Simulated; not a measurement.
# Si2GdRh2, ωPBEh: a self-consistent calculation at fixed positions

Program: an electronic-structure code (development build), plane waves with its own PAW datasets. The cell is a known structure type with other elements put in, at an estimated volume. It was generated, and needn't be a real material.

## Input

Lengths are in Å, energies in eV and positions fractional. Keys for the starting density, mixing and convergence are left out.

```yaml
crystal:
  lattice:
    - [0.0, 4.099492, 0.0]
    - [4.099492, 0.0, 0.0]
    - [2.049746, 2.049746, -5.064617]
  atoms:
    - { symbol: Si, position: [0.375, 0.375, 0.25] }
    - { symbol: Si, position: [0.625, 0.625, 0.75] }
    - { symbol: Gd, position: [0.0, 0.0, 0.0], spin: 7.0 }
    - { symbol: Rh, position: [0.75, 0.25, 0.5], spin: 1.0 }
    - { symbol: Rh, position: [0.25, 0.75, 0.5], spin: 1.0 }
kpoints:
  mp_grid: { grid: [3, 3, 2], shift: [0, 0, 0] }
magnetization:
  spin_polarized: true
scf:
  occupations: { method: gaussian, width: 0.0798 }
hamiltonian:
  pseudopotentials: { kind: paw }
  xc: wpbeh
basis:
  ecutwfc: 420
```

## Result

The hybrid ran on the mesh above. Its free energy and density were then corrected to a 5×5×4 mesh, by adding the change that a PBE run showed between the two meshes.

- Free energy: -23413.2069 eV per cell, -4682.6414 eV per atom (its zero depends on the PAW datasets)
- Valence electrons: 60
- k-points at the start of the run: 8
- Spin: collinear
- Total spin moment of the cell: about 7.2 μB

Electrons near each atom are the smooth valence density's integral over a sphere (radii in Å: Si 1.40, Gd 1.40, Rh 1.40). The spheres may overlap, only waves up to 11 Å⁻¹ are summed, and the values aren't ionic charges. The spin moments are the program's own, from other spheres that don't overlap.

| Atom | Electrons | Spin moment, μB |
|---|---|---|
| Si 1 | 3.78 | -0.01 |
| Si 2 | 3.78 | -0.01 |
| Gd 3 | 15.61 | 7.09 |
| Rh 4 | 16.56 | 0.09 |
| Rh 5 | 16.56 | 0.09 |

Long-wave Fourier components of the smooth valence density, as its integral over the cell times exp(-iG·r), in electrons:

| h k l | d, Å | Re | Im |
|---|---|---|---|
| 0 0 1 | 5.065 | -14.3 | 0.00 |
| 0 1 0 | 3.800 | 9.79 | 0.00 |
| 0 1 1 | 3.800 | 9.79 | 0.00 |
| 1 0 0 | 3.800 | 9.79 | 0.00 |
| 1 0 1 | 3.800 | 9.79 | 0.00 |
| 1 1 1 | 2.899 | -8.97 | 0.00 |
| 1 -1 0 | 2.899 | -8.95 | 0.00 |
| 0 1 2 | 2.606 | 9.95 | 0.00 |
| 0 1 -1 | 2.606 | 9.95 | 0.00 |
| 1 0 2 | 2.606 | 9.95 | 0.00 |
| 1 0 -1 | 2.606 | 9.95 | 0.00 |
| 0 0 2 | 2.532 | 25.6 | 0.00 |
| 1 1 0 | 2.516 | 26.7 | 0.00 |
| 1 1 2 | 2.516 | 26.7 | 0.00 |

This state isn't known to be the ground state.
